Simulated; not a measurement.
# Ge2Rh2, PBE: a self-consistent calculation at fixed positions

Program: an electronic-structure code (development build), plane waves with its own PAW datasets. The cell is a known structure type with other elements put in, at an estimated volume. It was generated, and needn't be a real material.

## Input

Lengths are in Å, energies in eV and positions fractional. Keys for the starting density, mixing and convergence are left out.

```yaml
crystal:
  lattice:
    - [1.809186, 3.133601, 0.0]
    - [-1.809186, 3.133601, 0.0]
    - [0.0, 0.0, 5.051174]
  atoms:
    - { symbol: Ge, position: [0.3333, 0.3334, 0.25] }
    - { symbol: Ge, position: [0.6666, 0.6667, 0.75] }
    - { symbol: Rh, position: [0.0, 0.0, 0.0] }
    - { symbol: Rh, position: [0.0, 0.0, 0.5] }
kpoints:
  mp_grid: { grid: [6, 6, 4], shift: [0.0, 0.0, 0.5] }
magnetization:
  spin_polarized: false
scf:
  occupations: { method: fermi_dirac, width: 0.0112 }
  lower_state_search: "off"
hamiltonian:
  pseudopotentials: { kind: paw }
  xc: pbe
basis:
  ecutwfc: 420
```

## Result

- Free energy: -21396.6720 eV per cell, -5349.1680 eV per atom (its zero depends on the PAW datasets)
- Energy extrapolated to zero smearing: -21396.6707 eV per cell
- Valence electrons: 62
- k-points at the start of the run: 26
- Spin: not polarised

Electrons near each atom are the smooth valence density's integral over a sphere (radii in Å: Ge 1.40, Rh 1.40). The spheres may overlap, only waves up to 11 Å⁻¹ are summed, and the values aren't ionic charges.

| Atom | Electrons |
|---|---|
| Ge 1 | 13.51 |
| Ge 2 | 13.51 |
| Rh 3 | 16.90 |
| Rh 4 | 16.90 |

Long-wave Fourier components of the smooth valence density, as its integral over the cell times exp(-iG·r), in electrons:

| h k l | d, Å | Re | Im |
|---|---|---|---|
| 0 1 0 | 3.134 | 12.3 | 0.00 |
| 1 0 0 | 3.134 | 12.3 | 0.00 |
| 1 1 0 | 3.134 | 12.3 | 0.00 |
| 0 1 1 | 2.663 | -15.5 | 0.00 |
| 0 1 -1 | 2.663 | 15.5 | 0.00 |
| 1 0 1 | 2.663 | -15.5 | 0.00 |
| 1 0 -1 | 2.663 | 15.5 | 0.00 |
| 1 1 1 | 2.663 | 15.5 | 0.00 |
| 1 1 -1 | 2.663 | -15.5 | 0.00 |
| 0 0 2 | 2.526 | 0.78 | 0.00 |
| 0 1 2 | 1.966 | 20.2 | 0.00 |
| 0 1 -2 | 1.966 | 20.2 | 0.00 |
| 1 0 2 | 1.966 | 20.2 | 0.00 |
| 1 0 -2 | 1.966 | 20.2 | 0.00 |

This state isn't known to be the ground state.
